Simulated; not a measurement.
# TeLi2, r2SCAN0: a self-consistent calculation at fixed positions

Program: an electronic-structure code (development build), plane waves with its own PAW datasets. The cell is strained, with displaced atoms. It was generated, and needn't be a real material.

## Input

Lengths are in Å, energies in eV and positions fractional. Keys for the starting density, mixing and convergence are left out.

```yaml
crystal:
  lattice:
    - [0.055232, 3.229741, 3.20791]
    - [3.287768, 0.012073, 3.251069]
    - [3.32427, 3.309403, -0.024429]
  atoms:
    - { symbol: Te, position: [0.012229, 0.976883, 0.060979] }
    - { symbol: Li, position: [0.259082, 0.197529, 0.304668] }
    - { symbol: Li, position: [0.775022, 0.771194, 0.7097] }
kpoints:
  mp_grid: { grid: [3, 3, 3], shift: [0, 0, 0] }
magnetization:
  spin_polarized: false
scf:
  occupations: { method: fermi_dirac }
hamiltonian:
  pseudopotentials: { kind: paw }
  xc: r2scan0
basis:
  ecutwfc: 500
```

## Result

The hybrid ran on the mesh above. Its free energy and density were then corrected to a 5×5×5 mesh, by adding the change that an r2SCAN run showed between the two meshes.

- Free energy: -7408.5831 eV per cell, -2469.5277 eV per atom (its zero depends on the PAW datasets)
- Valence electrons: 22
- k-points at the start of the run: 14
- Spin: not polarised

Electrons near each atom are the smooth valence density's integral over a sphere (radii in Å: Te 1.40, Li 1.40). The spheres may overlap, only waves up to 11 Å⁻¹ are summed, and the values aren't ionic charges.

| Atom | Electrons |
|---|---|
| Te 1 | 14.28 |
| Li 2 | 2.61 |
| Li 3 | 2.67 |

Long-wave Fourier components of the smooth valence density, as the integral over the cell of the density times exp(-iG·r), in electrons:

| h k l | d, Å | Re | Im |
|---|---|---|---|
| 0 0 1 | 3.819 | 9.35 | -4.24 |
| 1 1 1 | 3.781 | 10.8 | -3.52 |
| 0 1 0 | 3.764 | 12.1 | 1.72 |
| 1 0 0 | 3.697 | 11.3 | -0.87 |
| 0 1 1 | 3.277 | 6.09 | -2.63 |
| 1 0 1 | 3.262 | 5.44 | -3.96 |
| 1 1 0 | 3.241 | 6.42 | 0.73 |
| 1 1 2 | 2.345 | 8.55 | -4.92 |
| 0 1 -1 | 2.324 | 8.91 | 4.00 |
| 1 2 1 | 2.312 | 10.2 | -1.06 |
| 1 0 -1 | 2.297 | 9.69 | 1.94 |
| 1 -1 0 | 2.280 | 9.93 | -2.19 |
| 2 1 1 | 2.276 | 9.59 | -3.17 |
| 1 0 2 | 1.992 | 5.41 | -4.67 |

This state isn't known to be the ground state.
